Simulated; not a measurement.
# NbCrF6, PBE: a self-consistent calculation at fixed positions

Program: an electronic-structure code (development build), plane waves with its own PAW datasets. The cell is strained, with displaced atoms. It was generated, and needn't be a real material.

## Input

Lengths are in Å, energies in eV and positions fractional. Keys for the starting density, mixing and convergence are left out.

```yaml
crystal:
  lattice:
    - [0.012053, 5.588031, -0.044805]
    - [5.536862, 0.012053, 0.032545]
    - [2.749629, 2.834222, -4.296526]
  atoms:
    - { symbol: Nb, position: [0.001927, 0.000671, 0.002145] }
    - { symbol: Cr, position: [0.502858, 0.500069, 0.01203] }
    - { symbol: F, position: [0.240262, 0.250628, 0.994257] }
    - { symbol: F, position: [0.248248, 0.755453, 0.000164] }
    - { symbol: F, position: [0.758039, 0.755862, 0.001788] }
    - { symbol: F, position: [0.758035, 0.246801, 0.003881] }
    - { symbol: F, position: [0.21276, 0.217802, 0.566358] }
    - { symbol: F, position: [0.779834, 0.779326, 0.427051] }
kpoints:
  mp_grid: { grid: [4, 4, 4], shift: [0.0, 0.5, 0.0] }
magnetization:
  spin_polarized: false
scf:
  occupations: { method: fermi_dirac }
  lower_state_search: "off"
hamiltonian:
  pseudopotentials: { kind: paw }
  xc: pbe
basis:
  ecutwfc: 420
```

## Result

- Free energy: -12782.4710 eV per cell, -1597.8089 eV per atom (its zero depends on the PAW datasets)
- Energy extrapolated to zero smearing: -12782.3446 eV per cell
- Valence electrons: 69
- k-points at the start of the run: 32
- Spin: not polarised

Electrons near each atom are the smooth valence density's integral over a sphere (radii in Å: Nb 1.40, Cr 1.40, F 0.96). The spheres may overlap, only waves up to 11 Å⁻¹ are summed, and the values aren't ionic charges.

| Atom | Electrons |
|---|---|
| Nb 1 | 12.64 |
| Cr 2 | 13.30 |
| F 3 | 6.77 |
| F 4 | 6.77 |
| F 5 | 6.78 |
| F 6 | 6.78 |
| F 7 | 6.76 |
| F 8 | 6.78 |

Long-wave Fourier components of the smooth valence density, as its integral over the cell times exp(-iG·r), in electrons:

| h k l | d, Å | Re | Im |
|---|---|---|---|
| 1 0 1 | 4.717 | 2.35 | 0.98 |
| 0 1 0 | 4.677 | 0.86 | -0.03 |
| 1 0 0 | 4.648 | 1.62 | 0.14 |
| 0 1 1 | 4.627 | 1.67 | 0.80 |
| 0 0 1 | 4.290 | 33.6 | -1.20 |
| 1 1 1 | 3.942 | 31.3 | -1.06 |
| 1 -1 0 | 3.924 | 31.2 | 0.39 |
| 1 -1 1 | 2.924 | 5.82 | -0.67 |
| 1 1 2 | 2.907 | 6.00 | -3.23 |
| 1 1 0 | 2.898 | 5.76 | -0.72 |
| 1 -1 -1 | 2.868 | 5.87 | 0.78 |
| 2 0 1 | 2.794 | 4.65 | -0.23 |
| 0 2 1 | 2.768 | 4.51 | 0.16 |
| 1 0 2 | 2.562 | -7.34 | 0.82 |

This state isn't known to be the ground state.
